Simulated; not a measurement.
# Er3NSi, r2SCAN: a self-consistent calculation at fixed positions

Program: an electronic-structure code (development build), plane waves with its own PAW datasets. The cell is a known structure type with other elements put in, at an estimated volume. It was generated, and needn't be a real material.

## Input

Lengths are in Å, energies in eV and positions fractional. Keys for the starting density, mixing and convergence are left out.

```yaml
crystal:
  lattice:
    - [4.65902079, 0.0, 0.0]
    - [0.0, 4.65902079, 0.0]
    - [0.0, 0.0, 4.65902079]
  atoms:
    - { symbol: Er, position: [0.5, 0.5, 0.0], spin: 3.0 }
    - { symbol: Er, position: [0.0, 0.5, 0.5], spin: -3.0 }
    - { symbol: Er, position: [0.5, 0.0, 0.5], spin: 3.0 }
    - { symbol: "N", position: [0.5, 0.5, 0.5] }
    - { symbol: Si, position: [0.0, 0.0, 0.0] }
kpoints:
  mp_grid: { grid: [4, 4, 4], shift: [0.5, 0.5, 0.5] }
magnetization:
  spin_polarized: true
scf:
  occupations: { method: fermi_dirac, width: 0.0904 }
hamiltonian:
  pseudopotentials: { kind: paw }
  xc: r2scan
basis:
  ecutwfc: 500
```

## Result

- Free energy: -37328.0759 eV per cell, -7465.6152 eV per atom (its zero depends on the PAW datasets)
- Energy extrapolated to zero smearing: -37327.9839 eV per cell
- Valence electrons: 75
- k-points at the start of the run: 32 (the crystal's symmetry wasn't imposed)
- Spin: collinear
- Total spin moment of the cell: about 2.8 μB

Electrons near each atom are the smooth valence density's integral over a sphere (radii in Å: Er 1.40, N 1.02, Si 1.40). The spheres may overlap, only waves up to 11 Å⁻¹ are summed, and the values aren't ionic charges. The spin moments are the program's own, from other spheres that don't overlap.

| Atom | Electrons | Spin moment, μB |
|---|---|---|
| Er 1 | 20.00 | 2.81 |
| Er 2 | 20.01 | -2.83 |
| Er 3 | 20.00 | 2.81 |
| N 4 | 5.00 | -0.01 |
| Si 5 | 3.07 | -0.02 |

Long-wave Fourier components of the smooth valence density, as its integral over the cell times exp(-iG·r), in electrons:

| h k l | d, Å | Re | Im |
|---|---|---|---|
| 0 0 1 | 4.659 | -19.9 | 0.00 |
| 0 1 0 | 4.659 | -19.9 | 0.00 |
| 1 0 0 | 4.659 | -19.9 | 0.00 |
| 0 1 1 | 3.294 | -10.1 | 0.00 |
| 0 1 -1 | 3.294 | -10.1 | 0.00 |
| 1 0 1 | 3.294 | -10.1 | 0.00 |
| 1 0 -1 | 3.294 | -10.1 | 0.00 |
| 1 1 0 | 3.294 | -10.1 | 0.00 |
| 1 -1 0 | 3.294 | -10.1 | 0.00 |
| 1 1 1 | 2.690 | 37.5 | 0.00 |
| 1 1 -1 | 2.690 | 37.5 | 0.00 |
| 1 -1 1 | 2.690 | 37.5 | 0.00 |
| 1 -1 -1 | 2.690 | 37.5 | 0.00 |
| 0 0 2 | 2.329 | 38.6 | 0.00 |

This state isn't known to be the ground state. An open f shell has many self-consistent states, and a run often ends in a higher one.
